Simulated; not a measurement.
# PbTiO3, PBEsol: a self-consistent calculation at fixed positions

Program: an electronic-structure code (development build), plane waves with its own PAW datasets. The cell matches entry 2107524 of the Crystallography Open Database, at 1.032 times its volume per atom.

## Input

Lengths are in Å, energies in eV and positions fractional. Keys for the starting density, mixing and convergence are left out.

```yaml
crystal:
  lattice:
    - [3.96222919, 0.0, 0.0]
    - [0.0, 3.96222919, 0.0]
    - [0.0, 0.0, 4.14553193]
  atoms:
    - { symbol: Pb, position: [0.0, 0.0, 0.0] }
    - { symbol: Ti, position: [0.5, 0.5, 0.5325] }
    - { symbol: O, position: [0.5, 0.5, 0.096] }
    - { symbol: O, position: [0.5, 0.0, 0.596] }
    - { symbol: O, position: [0.0, 0.5, 0.596] }
kpoints:
  mp_grid: { grid: [5, 5, 4], shift: [0.5, 0.5, 0.0] }
magnetization:
  spin_polarized: false
scf:
  occupations: { method: methfessel_paxton, width: 0.0475 }
  lower_state_search: "off"
hamiltonian:
  pseudopotentials: { kind: paw }
  xc: pbesol
basis:
  ecutwfc: 420
```

## Result

- Free energy: -15915.4965 eV per cell, -3183.0993 eV per atom (its zero depends on the PAW datasets)
- Energy extrapolated to zero smearing: -15915.4965 eV per cell
- Valence electrons: 44
- k-points at the start of the run: 18
- Spin: not polarised

Electrons near each atom are the smooth valence density's integral over a sphere (radii in Å: Pb 1.40, Ti 1.40, O 0.95). The spheres may overlap, only waves up to 11 Å⁻¹ are summed, and the values aren't ionic charges.

| Atom | Electrons |
|---|---|
| Pb 1 | 11.79 |
| Ti 2 | 11.84 |
| O 3 | 5.65 |
| O 4 | 5.65 |
| O 5 | 5.65 |

Long-wave Fourier components of the smooth valence density, as its integral over the cell times exp(-iG·r), in electrons:

| h k l | d, Å | Re | Im |
|---|---|---|---|
| 0 0 1 | 4.146 | -3.27 | 4.68 |
| 0 1 0 | 3.962 | -4.33 | 0.00 |
| 1 0 0 | 3.962 | -4.33 | 0.00 |
| 0 1 1 | 2.864 | 10.3 | 1.07 |
| 0 1 -1 | 2.864 | 10.3 | -1.07 |
| 1 0 1 | 2.864 | 10.3 | 1.07 |
| 1 0 -1 | 2.864 | 10.3 | -1.07 |
| 1 1 0 | 2.802 | 9.39 | 0.00 |
| 1 -1 0 | 2.802 | 9.39 | 0.00 |
| 1 1 1 | 2.321 | 8.81 | -5.05 |
| 1 1 -1 | 2.321 | 8.81 | 5.05 |
| 1 -1 1 | 2.321 | 8.81 | -5.05 |
| 1 -1 -1 | 2.321 | 8.81 | 5.05 |
| 0 0 2 | 2.073 | 12.5 | -10.9 |

This state isn't known to be the ground state.
